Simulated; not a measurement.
# TeO2Dy2, r2SCAN: a self-consistent calculation at fixed positions

Program: an electronic-structure code (development build), plane waves with its own PAW datasets. The cell is strained, with displaced atoms. It was generated, and needn't be a real material.

## Input

Lengths are in Å, energies in eV and positions fractional. Keys for the starting density, mixing and convergence are left out.

```yaml
crystal:
  lattice:
    - [-0.144675, 4.168156, 0.05322]
    - [3.620619, -0.144675, -0.025025]
    - [1.777527, 1.927618, -6.285885]
  atoms:
    - { symbol: Te, position: [0.020959, 0.0592, 0.975801] }
    - { symbol: O, position: [0.221783, 0.756368, 0.505561] }
    - { symbol: O, position: [0.734147, 0.319157, 0.487129] }
    - { symbol: Dy, position: [0.284935, 0.331644, 0.300076] }
    - { symbol: Dy, position: [0.655175, 0.645294, 0.674736] }
kpoints:
  mp_grid: { grid: [5, 5, 3], shift: [0.0, 0.0, 0.0] }
magnetization:
  spin_polarized: false
scf:
  occupations: { method: fermi_dirac }
  lower_state_search: standard
hamiltonian:
  pseudopotentials: { kind: paw }
  xc: r2scan
basis:
  ecutwfc: 500
```

## Result

- Free energy: -29367.8364 eV per cell, -5873.5673 eV per atom (its zero depends on the PAW datasets)
- Energy extrapolated to zero smearing: -29367.5794 eV per cell
- Valence electrons: 68
- k-points at the start of the run: 38
- Spin: not polarised

Electrons near each atom are the smooth valence density's integral over a sphere (radii in Å: Te 1.40, O 0.95, Dy 1.40). The spheres may overlap, only waves up to 11 Å⁻¹ are summed, and the values aren't ionic charges.

| Atom | Electrons |
|---|---|
| Te 1 | 14.23 |
| O 2 | 5.75 |
| O 3 | 5.80 |
| Dy 4 | 17.90 |
| Dy 5 | 18.13 |

Long-wave Fourier components of the smooth valence density, as its integral over the cell times exp(-iG·r), in electrons:

| h k l | d, Å | Re | Im |
|---|---|---|---|
| 0 0 1 | 6.298 | -11.0 | 0.81 |
| 1 0 0 | 3.979 | 0.37 | -3.72 |
| 1 0 1 | 3.919 | -8.09 | -5.19 |
| 0 1 1 | 3.484 | -3.52 | -4.98 |
| 0 1 0 | 3.462 | -7.19 | -4.50 |
| 0 0 2 | 3.149 | 0.53 | 0.46 |
| 1 0 -1 | 2.993 | 33.2 | 0.03 |
| 1 0 2 | 2.918 | 30.0 | 9.20 |
| 1 -1 0 | 2.834 | 24.2 | 1.71 |
| 0 1 2 | 2.755 | 30.6 | 4.78 |
| 0 1 -1 | 2.723 | 32.6 | -5.07 |
| 1 1 1 | 2.632 | 20.7 | 5.22 |
| 1 -1 -1 | 2.610 | 3.69 | 3.14 |
| 1 -1 1 | 2.559 | 10.1 | 5.26 |

This state isn't known to be the ground state.
